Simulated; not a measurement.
# Rh6As4Yb, PBE: a self-consistent calculation at fixed positions

Program: an electronic-structure code (development build), plane waves with its own PAW datasets. The cell is a known structure type with other elements put in, then strained and with its atoms displaced. It was generated, and needn't be a real material.

## Input

Lengths are in Å, energies in eV and positions fractional. Keys for the starting density, mixing and convergence are left out.

```yaml
crystal:
  lattice:
    - [7.093163, -0.031943, 0.007134]
    - [-3.574245, 6.174591, 0.016228]
    - [0.003716, 0.011907, 3.659317]
  atoms:
    - { symbol: Rh, position: [0.193133, 0.800904, 0.489132] }
    - { symbol: Rh, position: [0.60063, 0.800357, 0.490676] }
    - { symbol: Rh, position: [0.200501, 0.401745, 0.492589] }
    - { symbol: As, position: [0.813045, 0.193889, 0.498064] }
    - { symbol: As, position: [0.379447, 0.189861, 0.512826] }
    - { symbol: As, position: [0.810652, 0.613926, 0.505993] }
    - { symbol: As, position: [0.329717, 0.664324, 0.983783] }
    - { symbol: Yb, position: [0.999985, 0.001837, 0.010854] }
    - { symbol: Rh, position: [0.5385, 0.467637, 0.99463] }
    - { symbol: Rh, position: [0.927015, 0.467152, 0.996723] }
    - { symbol: Rh, position: [0.534058, 0.066098, 0.994189] }
kpoints:
  mp_grid: { grid: [3, 3, 5], shift: [0.0, 0.5, 0.5] }
magnetization:
  spin_polarized: false
scf:
  occupations: { method: fermi_dirac }
  lower_state_search: "off"
hamiltonian:
  pseudopotentials: { kind: paw }
  xc: pbe
basis:
  ecutwfc: 420
```

## Result

- Free energy: -71643.2844 eV per cell, -6513.0259 eV per atom (its zero depends on the PAW datasets)
- Energy extrapolated to zero smearing: -71643.1506 eV per cell
- Valence electrons: 186
- k-points at the start of the run: 23
- Spin: not polarised

Electrons near each atom are the smooth valence density's integral over a sphere (radii in Å: Rh 1.40, As 1.40, Yb 1.40). The spheres may overlap, only waves up to 11 Å⁻¹ are summed, and the values aren't ionic charges.

| Atom | Electrons |
|---|---|
| Rh 1 | 16.69 |
| Rh 2 | 16.63 |
| Rh 3 | 16.69 |
| As 4 | 14.66 |
| As 5 | 14.64 |
| As 6 | 14.74 |
| As 7 | 14.88 |
| Yb 8 | 22.18 |
| Rh 9 | 16.62 |
| Rh 10 | 16.67 |
| Rh 11 | 16.59 |

Long-wave Fourier components of the smooth valence density, as its integral over the cell times exp(-iG·r), in electrons:

| h k l | d, Å | Re | Im |
|---|---|---|---|
| 1 -1 0 | 6.171 | -4.01 | 1.81 |
| 0 1 0 | 6.158 | -4.48 | 2.72 |
| 1 0 0 | 6.123 | -2.62 | -2.23 |
| 0 0 1 | 3.659 | -4.30 | 0.07 |
| 1 -2 0 | 3.567 | 5.41 | 1.00 |
| 2 -1 0 | 3.546 | 5.33 | -1.09 |
| 1 1 0 | 3.539 | 5.49 | -0.81 |
| 0 1 1 | 3.155 | 3.24 | -4.59 |
| 1 -1 -1 | 3.150 | 0.85 | -1.51 |
| 1 0 1 | 3.148 | 1.62 | 0.74 |
| 1 -1 1 | 3.145 | 3.40 | -3.92 |
| 0 1 -1 | 3.137 | 1.61 | -0.62 |
| 1 0 -1 | 3.134 | 1.32 | 5.98 |
| 2 -2 0 | 3.085 | 8.15 | -7.38 |

This state isn't known to be the ground state.
